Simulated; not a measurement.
# Cr2F6, r2SCAN: a self-consistent calculation at fixed positions

Program: an electronic-structure code (development build), plane waves with its own PAW datasets. The cell matches entry 2102656 of the Crystallography Open Database, at 0.998 times its volume per atom.

## Input

Lengths are in Å, energies in eV and positions fractional. Keys for the starting density, mixing and convergence are left out.

```yaml
crystal:
  lattice:
    - [2.35799776, 1.36139155, 4.40361791]
    - [-2.35799776, 1.36139155, 4.40361791]
    - [0.0, -2.7227831, 4.40361791]
  symmetry: { detect: false, time_reversal: true }
  atoms:
    - { symbol: Cr, position: [0.0, 0.0, 0.0], spin: 3.0 }
    - { symbol: Cr, position: [0.5, 0.5, 0.5], spin: 3.0 }
    - { symbol: F, position: [0.9014, 0.5986, 0.25] }
    - { symbol: F, position: [0.25, 0.9014, 0.5986] }
    - { symbol: F, position: [0.5986, 0.25, 0.9014] }
    - { symbol: F, position: [0.0986, 0.4014, 0.75] }
    - { symbol: F, position: [0.75, 0.0986, 0.4014] }
    - { symbol: F, position: [0.4014, 0.75, 0.0986] }
kpoints:
  mp_grid: { grid: [5, 5, 5], shift: [0.5, 0.5, 0.5] }
magnetization:
  spin_polarized: true
scf:
  occupations: { method: fermi_dirac }
  lower_state_search: standard
hamiltonian:
  pseudopotentials: { kind: paw }
  xc: r2scan
basis:
  ecutwfc: 500
```

## Result

- Free energy: -11631.2808 eV per cell, -1453.9101 eV per atom (its zero depends on the PAW datasets)
- Energy extrapolated to zero smearing: -11631.2808 eV per cell
- Valence electrons: 70
- k-points at the start of the run: 63
- Spin: collinear
- Total spin moment of the cell: about 0.0 μB

Electrons near each atom are the smooth valence density's integral over a sphere (radii in Å: Cr 1.40, F 0.96). The spheres may overlap, only waves up to 11 Å⁻¹ are summed, and the values aren't ionic charges. The spin moments are the program's own, from other spheres that don't overlap.

| Atom | Electrons | Spin moment, μB |
|---|---|---|
| Cr 1 | 14.41 | 2.35 |
| Cr 2 | 14.41 | -2.35 |
| F 3 | 6.80 | 0.00 |
| F 4 | 6.80 | 0.00 |
| F 5 | 6.80 | 0.00 |
| F 6 | 6.80 | 0.00 |
| F 7 | 6.80 | 0.00 |
| F 8 | 6.80 | 0.00 |

Long-wave Fourier components of the smooth valence density, as its integral over the cell times exp(-iG·r), in electrons:

| h k l | d, Å | Re | Im |
|---|---|---|---|
| 1 1 0 | 3.474 | 21.7 | 0.00 |
| 0 1 1 | 3.474 | 21.7 | 0.00 |
| 1 0 1 | 3.474 | 21.7 | 0.00 |
| 1 1 2 | 2.568 | 14.9 | 0.00 |
| 1 2 1 | 2.568 | 14.9 | 0.00 |
| 2 1 1 | 2.568 | 14.9 | 0.00 |
| 0 1 -1 | 2.358 | 1.63 | 0.00 |
| 1 0 -1 | 2.358 | 1.63 | 0.00 |
| 1 -1 0 | 2.358 | 1.63 | 0.00 |
| 2 2 2 | 2.202 | -11.8 | 0.00 |
| 0 1 2 | 2.079 | 21.5 | 0.00 |
| 1 0 2 | 2.079 | -21.5 | 0.00 |
| 1 2 0 | 2.079 | 21.5 | 0.00 |
| 2 1 0 | 2.079 | -21.5 | 0.00 |

This state isn't known to be the ground state.
